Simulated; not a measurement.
# Au8C2Te2Na2, PBEsol: a self-consistent calculation at fixed positions

Program: an electronic-structure code (development build), plane waves with its own PAW datasets. The cell is a stack of two films. It was generated, and needn't be a real material.

## Input

Lengths are in Å, energies in eV and positions fractional. Keys for the starting density, mixing and convergence are left out.

```yaml
crystal:
  lattice:
    - [4.956536, -0.082671, -0.02459]
    - [-0.137312, 8.190374, 0.156951]
    - [-0.038861, 0.149337, 7.861205]
  atoms:
    - { symbol: Au, position: [0.835383, 0.278003, 0.05767] }
    - { symbol: Au, position: [0.838323, 0.980971, 0.30894] }
    - { symbol: Au, position: [0.340064, 0.13743, 0.208676] }
    - { symbol: Au, position: [0.181561, 0.774461, 0.059711] }
    - { symbol: Au, position: [0.674598, 0.625214, 0.201435] }
    - { symbol: Au, position: [0.185763, 0.464039, 0.337018] }
    - { symbol: C, position: [0.990734, 0.525291, 0.084984] }
    - { symbol: C, position: [0.989903, 0.014563, 0.067566] }
    - { symbol: Te, position: [0.911624, 0.451464, 0.704737] }
    - { symbol: Te, position: [0.409338, 0.946274, 0.857571] }
    - { symbol: Au, position: [0.894136, 0.959328, 0.706702] }
    - { symbol: Au, position: [0.427615, 0.445494, 0.870369] }
    - { symbol: Na, position: [0.410426, 0.696405, 0.548749] }
    - { symbol: Na, position: [0.419113, 0.208817, 0.548719] }
kpoints:
  mp_grid: { grid: [4, 3, 3], shift: [0.5, 0.5, 0.0] }
magnetization:
  spin_polarized: false
scf:
  occupations: { method: fermi_dirac }
  lower_state_search: "off"
hamiltonian:
  pseudopotentials: { kind: paw }
  xc: pbesol
basis:
  ecutwfc: 420
```

## Result

- Free energy: -121295.0089 eV per cell, -8663.9292 eV per atom (its zero depends on the PAW datasets)
- Energy extrapolated to zero smearing: -121294.9148 eV per cell
- Valence electrons: 210
- k-points at the start of the run: 18
- Spin: not polarised

Electrons near each atom are the smooth valence density's integral over a sphere (radii in Å: Au 1.40, C 1.06, Te 1.40, Na 1.40). The spheres may overlap, only waves up to 11 Å⁻¹ are summed, and the values aren't ionic charges.

| Atom | Electrons |
|---|---|
| Au 1 | 17.79 |
| Au 2 | 17.81 |
| Au 3 | 17.77 |
| Au 4 | 18.03 |
| Au 5 | 17.83 |
| Au 6 | 17.76 |
| C 7 | 3.55 |
| C 8 | 3.48 |
| Te 9 | 14.01 |
| Te 10 | 14.26 |
| Au 11 | 17.74 |
| Au 12 | 17.72 |
| Na 13 | 8.27 |
| Na 14 | 8.29 |

Long-wave Fourier components of the smooth valence density, as its integral over the cell times exp(-iG·r), in electrons:

| h k l | d, Å | Re | Im |
|---|---|---|---|
| 0 1 0 | 8.182 | -1.36 | -3.72 |
| 0 0 1 | 7.857 | 29.8 | -21.0 |
| 0 1 1 | 5.778 | -2.76 | 1.93 |
| 0 1 -1 | 5.563 | 0.24 | -0.27 |
| 1 0 0 | 4.954 | 4.85 | -5.98 |
| 1 -1 0 | 4.302 | 4.28 | 6.27 |
| 1 0 -1 | 4.208 | 1.42 | 3.64 |
| 1 1 0 | 4.177 | 8.40 | 8.42 |
| 1 0 1 | 4.174 | -3.51 | -8.42 |
| 0 2 0 | 4.091 | 33.3 | 10.8 |
| 0 0 2 | 3.928 | -29.8 | -13.0 |
| 1 -1 -1 | 3.818 | -19.3 | -9.75 |
| 1 -1 1 | 3.730 | -15.3 | -29.2 |
| 1 1 1 | 3.706 | 22.8 | -5.89 |

This state isn't known to be the ground state.
